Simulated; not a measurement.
# Ga2Tl2H4O8, r2SCAN: a self-consistent calculation at fixed positions

Program: an electronic-structure code (development build), plane waves with its own PAW datasets. The cell is disordered. It was generated, and needn't be a real material.

## Input

Lengths are in Å, energies in eV and positions fractional. Keys for the starting density, mixing and convergence are left out.

```yaml
crystal:
  lattice:
    - [5.779806, 2.1124, 0.123569]
    - [-4.176402, 4.591686, 1.100344]
    - [0.56353, -0.162968, 6.009081]
  atoms:
    - { symbol: Ga, position: [0.338001, 0.326676, 0.143252] }
    - { symbol: Ga, position: [0.539055, 0.677108, 0.453437] }
    - { symbol: Tl, position: [0.812615, 0.331654, 0.306694] }
    - { symbol: Tl, position: [0.257658, 0.014876, 0.747404] }
    - { symbol: H, position: [0.18652, 0.636562, 0.115958] }
    - { symbol: H, position: [0.345657, 0.41829, 0.765491] }
    - { symbol: O, position: [0.105529, 0.4538, 0.628342] }
    - { symbol: O, position: [0.781922, 0.798191, 0.817747] }
    - { symbol: O, position: [0.000542, 0.015463, 0.403056] }
    - { symbol: O, position: [0.31801, 0.912176, 0.227939] }
    - { symbol: H, position: [0.660607, 0.033601, 0.789722] }
    - { symbol: H, position: [0.670159, 0.281283, 0.709489] }
    - { symbol: O, position: [0.684837, 0.954275, 0.085216] }
    - { symbol: O, position: [0.417073, 0.688339, 0.876156] }
    - { symbol: O, position: [0.85246, 0.494425, 0.868799] }
    - { symbol: O, position: [0.939963, 0.685975, 0.549149] }
kpoints:
  mp_grid: { grid: [3, 3, 3], shift: [0.5, 0.0, 0.5] }
magnetization:
  spin_polarized: false
scf:
  occupations: { method: fermi_dirac, width: 0.1073 }
  lower_state_search: "off"
hamiltonian:
  pseudopotentials: { kind: paw }
  xc: r2scan
basis:
  ecutwfc: 500
```

## Result

- Free energy: -35073.2819 eV per cell, -2192.0801 eV per atom (its zero depends on the PAW datasets)
- Energy extrapolated to zero smearing: -35073.1027 eV per cell
- Valence electrons: 104
- k-points at the start of the run: 14
- Spin: not polarised

Electrons near each atom are the smooth valence density's integral over a sphere (radii in Å: Ga 1.40, Tl 1.40, H 0.66, O 0.95). The spheres may overlap, only waves up to 11 Å⁻¹ are summed, and the values aren't ionic charges.

| Atom | Electrons |
|---|---|
| Ga 1 | 11.49 |
| Ga 2 | 11.39 |
| Tl 3 | 11.09 |
| Tl 4 | 11.06 |
| H 5 | 0.41 |
| H 6 | 0.45 |
| O 7 | 5.27 |
| O 8 | 5.20 |
| O 9 | 5.30 |
| O 10 | 5.27 |
| H 11 | 0.40 |
| H 12 | 0.46 |
| O 13 | 5.25 |
| O 14 | 5.32 |
| O 15 | 5.23 |
| O 16 | 5.23 |

Long-wave Fourier components of the smooth valence density, as its integral over the cell times exp(-iG·r), in electrons:

| h k l | d, Å | Re | Im |
|---|---|---|---|
| 0 0 1 | 5.950 | -5.14 | -2.56 |
| 0 1 0 | 5.803 | -3.42 | 6.71 |
| 1 0 0 | 5.663 | -4.21 | -2.06 |
| 1 -1 0 | 5.152 | 5.65 | 0.64 |
| 0 1 1 | 4.477 | -10.2 | -6.50 |
| 1 0 1 | 4.431 | -5.59 | 2.40 |
| 1 -1 1 | 3.908 | 5.43 | -0.63 |
| 0 1 -1 | 3.893 | 17.9 | -7.76 |
| 1 -1 -1 | 3.882 | -7.59 | -0.23 |
| 1 0 -1 | 3.837 | -11.7 | -10.8 |
| 1 1 0 | 3.449 | -6.60 | -14.1 |
| 1 1 1 | 3.231 | -5.39 | 0.71 |
| 1 -2 0 | 3.107 | 12.1 | -11.8 |
| 2 -1 0 | 3.042 | -15.3 | -20.5 |

This state isn't known to be the ground state.
